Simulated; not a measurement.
# Cu4O4H4Br4, r2SCAN: a self-consistent calculation at fixed positions

Program: an electronic-structure code (development build), plane waves with its own PAW datasets. The cell is a known structure type with other elements put in, then strained and with its atoms displaced. It was generated, and needn't be a real material.

## Input

Lengths are in Å, energies in eV and positions fractional. Keys for the starting density, mixing and convergence are left out.

```yaml
crystal:
  lattice:
    - [5.666094, 0.074169, -0.053816]
    - [0.089069, 7.043, -0.181267]
    - [-2.683151, -0.185452, 5.953377]
  atoms:
    - { symbol: Cu, position: [0.248127, 0.113011, 0.965519] }
    - { symbol: Cu, position: [0.249469, 0.614731, 0.036012] }
    - { symbol: Cu, position: [0.739096, 0.882505, 0.029725] }
    - { symbol: Cu, position: [0.749493, 0.381715, 0.967839] }
    - { symbol: O, position: [0.146307, 0.35578, 0.120504] }
    - { symbol: O, position: [0.360328, 0.853016, 0.888197] }
    - { symbol: O, position: [0.856481, 0.652008, 0.880309] }
    - { symbol: O, position: [0.655226, 0.148833, 0.123915] }
    - { symbol: H, position: [0.220149, 0.347067, 0.295183] }
    - { symbol: H, position: [0.273874, 0.859575, 0.711047] }
    - { symbol: H, position: [0.771993, 0.661961, 0.699861] }
    - { symbol: H, position: [0.731224, 0.148886, 0.29577] }
    - { symbol: Br, position: [0.323111, 0.419551, 0.689621] }
    - { symbol: Br, position: [0.170784, 0.900439, 0.312387] }
    - { symbol: Br, position: [0.671428, 0.58867, 0.311615] }
    - { symbol: Br, position: [0.831443, 0.085141, 0.685741] }
kpoints:
  mp_grid: { grid: [4, 3, 3], shift: [0.0, 0.5, 0.5] }
magnetization:
  spin_polarized: false
scf:
  occupations: { method: fermi_dirac }
  lower_state_search: "off"
hamiltonian:
  pseudopotentials: { kind: paw }
  xc: r2scan
basis:
  ecutwfc: 500
```

## Result

- Free energy: -40034.1956 eV per cell, -2502.1372 eV per atom (its zero depends on the PAW datasets)
- Energy extrapolated to zero smearing: -40034.0508 eV per cell
- Valence electrons: 132
- k-points at the start of the run: 19
- Spin: not polarised

Electrons near each atom are the smooth valence density's integral over a sphere (radii in Å: Cu 1.40, O 0.95, H 0.66, Br 1.40). The spheres may overlap, only waves up to 11 Å⁻¹ are summed, and the values aren't ionic charges.

| Atom | Electrons |
|---|---|
| Cu 1 | 18.50 |
| Cu 2 | 18.47 |
| Cu 3 | 18.61 |
| Cu 4 | 18.38 |
| O 5 | 5.75 |
| O 6 | 5.76 |
| O 7 | 5.72 |
| O 8 | 5.77 |
| H 9 | 0.87 |
| H 10 | 0.85 |
| H 11 | 0.80 |
| H 12 | 0.92 |
| Br 13 | 6.11 |
| Br 14 | 6.10 |
| Br 15 | 6.12 |
| Br 16 | 6.12 |

Long-wave Fourier components of the smooth valence density, as its integral over the cell times exp(-iG·r), in electrons:

| h k l | d, Å | Re | Im |
|---|---|---|---|
| 0 1 0 | 7.034 | -0.04 | 0.91 |
| 0 0 1 | 5.922 | 75.3 | -0.24 |
| 1 0 0 | 5.144 | -0.51 | 0.12 |
| 1 0 -1 | 5.077 | -0.84 | -0.26 |
| 0 1 -1 | 4.648 | -4.55 | -0.73 |
| 0 1 1 | 4.421 | 4.88 | 1.10 |
| 1 1 -1 | 4.209 | -14.4 | -0.30 |
| 1 1 0 | 4.157 | -0.70 | -0.43 |
| 1 -1 0 | 4.148 | -1.71 | 1.59 |
| 1 -1 -1 | 4.030 | -14.9 | -0.47 |
| 0 2 0 | 3.517 | 7.25 | 0.45 |
| 1 0 1 | 3.265 | -1.18 | 0.29 |
| 1 0 -2 | 3.214 | -0.49 | 0.25 |
| 0 2 -1 | 3.094 | 1.13 | 0.08 |

This state isn't known to be the ground state.
